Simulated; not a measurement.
# Bi2PrBrO3F, PBE: a self-consistent calculation at fixed positions

Program: an electronic-structure code (development build), plane waves with its own PAW datasets. The cell is a crystal's, with a point defect. It was generated, and needn't be a real material.

## Input

Lengths are in Å, energies in eV and positions fractional. Keys for the starting density, mixing and convergence are left out.

```yaml
crystal:
  lattice:
    - [4.083516, 0.003971, -0.093475]
    - [0.003971, 4.096472, 0.062068]
    - [-0.219141, 0.145512, 9.615585]
  atoms:
    - { symbol: Bi, position: [0.502755, 0.500556, 0.71842] }
    - { symbol: Bi, position: [0.486836, 0.498668, 0.271011] }
    - { symbol: Pr, position: [0.997553, 0.995078, 0.991859] }
    - { symbol: Br, position: [0.996053, 0.99825, 0.492865] }
    - { symbol: O, position: [0.506439, 0.977772, 0.84352] }
    - { symbol: O, position: [0.997467, 0.529247, 0.84172] }
    - { symbol: F, position: [0.504065, 0.994507, 0.169494] }
    - { symbol: O, position: [0.9939, 0.478968, 0.153643] }
kpoints:
  mp_grid: { grid: [5, 5, 2], shift: [0.0, 0.0, 0.0] }
magnetization:
  spin_polarized: false
scf:
  occupations: { method: gaussian, width: 0.2462 }
  lower_state_search: "off"
hamiltonian:
  pseudopotentials: { kind: paw }
  xc: pbe
basis:
  ecutwfc: 420
```

## Result

- Free energy: -37025.3356 eV per cell, -4628.1670 eV per atom (its zero depends on the PAW datasets)
- Energy extrapolated to zero smearing: -37025.0572 eV per cell
- Valence electrons: 75
- k-points at the start of the run: 26
- Spin: not polarised

Electrons near each atom are the smooth valence density's integral over a sphere (radii in Å: Bi 1.40, Pr 1.40, Br 1.40, O 0.95, F 0.96). The spheres may overlap, only waves up to 11 Å⁻¹ are summed, and the values aren't ionic charges.

| Atom | Electrons |
|---|---|
| Bi 1 | 12.56 |
| Bi 2 | 12.65 |
| Pr 3 | 10.34 |
| Br 4 | 6.02 |
| O 5 | 5.60 |
| O 6 | 5.60 |
| F 7 | 6.73 |
| O 8 | 5.59 |

Long-wave Fourier components of the smooth valence density, as its integral over the cell times exp(-iG·r), in electrons:

| h k l | d, Å | Re | Im |
|---|---|---|---|
| 0 0 1 | 9.605 | 13.8 | -0.81 |
| 0 0 2 | 4.802 | -16.7 | -0.46 |
| 0 1 0 | 4.095 | -7.03 | 1.45 |
| 1 0 0 | 4.080 | -8.75 | 0.22 |
| 1 0 -1 | 3.819 | 7.41 | -0.96 |
| 0 1 1 | 3.809 | 4.75 | 0.10 |
| 0 1 -1 | 3.726 | 8.39 | 1.51 |
| 1 0 1 | 3.695 | 5.53 | 1.81 |
| 0 0 3 | 3.202 | -8.74 | 2.04 |
| 1 0 -2 | 3.182 | 25.8 | -1.86 |
| 0 1 2 | 3.164 | 21.7 | 1.43 |
| 0 1 -2 | 3.070 | 24.4 | -1.75 |
| 1 0 2 | 3.042 | 25.0 | 2.64 |
| 1 1 0 | 2.895 | 4.69 | 0.39 |

This state isn't known to be the ground state.
